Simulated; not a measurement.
# Fe2F4SrRh, PBE: a self-consistent calculation at fixed positions

Program: an electronic-structure code (development build), plane waves with its own PAW datasets. The cell is a stack of two films. It was generated, and needn't be a real material.

## Input

Lengths are in Å, energies in eV and positions fractional. Keys for the starting density, mixing and convergence are left out.

```yaml
crystal:
  lattice:
    - [4.153944, -0.056894, -0.029535]
    - [-0.047426, 3.416051, 0.055605]
    - [-0.060387, 0.136386, 8.524731]
  atoms:
    - { symbol: Fe, position: [0.530691, 0.663088, 0.532274] }
    - { symbol: Fe, position: [0.018343, 0.163624, 0.236785] }
    - { symbol: F, position: [0.821059, 0.675727, 0.115335] }
    - { symbol: F, position: [0.326646, 0.161397, 0.052934] }
    - { symbol: F, position: [0.220851, 0.662423, 0.354592] }
    - { symbol: F, position: [0.73193, 0.174127, 0.413044] }
    - { symbol: Sr, position: [0.860083, 0.760451, 0.895137] }
    - { symbol: Rh, position: [0.366948, 0.252037, 0.699183] }
kpoints:
  mp_grid: { grid: [4, 5, 2], shift: [0.0, 0.5, 0.5] }
magnetization:
  spin_polarized: false
scf:
  occupations: { method: fermi_dirac }
  lower_state_search: "off"
hamiltonian:
  pseudopotentials: { kind: paw }
  xc: pbe
basis:
  ecutwfc: 420
```

## Result

- Free energy: -22137.5697 eV per cell, -2767.1962 eV per atom (its zero depends on the PAW datasets)
- Energy extrapolated to zero smearing: -22137.3528 eV per cell
- Valence electrons: 87
- k-points at the start of the run: 20
- Spin: not polarised

Electrons near each atom are the smooth valence density's integral over a sphere (radii in Å: Fe 1.40, F 0.96, Sr 1.40, Rh 1.40). The spheres may overlap, only waves up to 11 Å⁻¹ are summed, and the values aren't ionic charges.

| Atom | Electrons |
|---|---|
| Fe 1 | 15.91 |
| Fe 2 | 15.49 |
| F 3 | 6.80 |
| F 4 | 6.66 |
| F 5 | 6.68 |
| F 6 | 6.69 |
| Sr 7 | 8.46 |
| Rh 8 | 16.34 |

Long-wave Fourier components of the smooth valence density, as its integral over the cell times exp(-iG·r), in electrons:

| h k l | d, Å | Re | Im |
|---|---|---|---|
| 0 0 1 | 8.521 | -10.1 | -7.11 |
| 0 0 2 | 4.260 | -3.12 | -7.89 |
| 1 0 0 | 4.152 | -4.58 | -3.78 |
| 1 0 -1 | 3.753 | 13.6 | 23.5 |
| 1 0 1 | 3.713 | 22.1 | -20.4 |
| 0 1 0 | 3.414 | 0.21 | -6.45 |
| 0 1 1 | 3.204 | 5.82 | -8.15 |
| 0 1 -1 | 3.135 | 8.69 | 2.94 |
| 1 0 -2 | 2.994 | -11.6 | 1.51 |
| 1 0 2 | 2.954 | -22.1 | 20.2 |
| 0 0 3 | 2.840 | 0.07 | -1.05 |
| 0 1 2 | 2.707 | -12.6 | 22.0 |
| 1 -1 0 | 2.673 | 20.3 | 2.72 |
| 0 1 -2 | 2.623 | -0.97 | 18.0 |

This state isn't known to be the ground state.
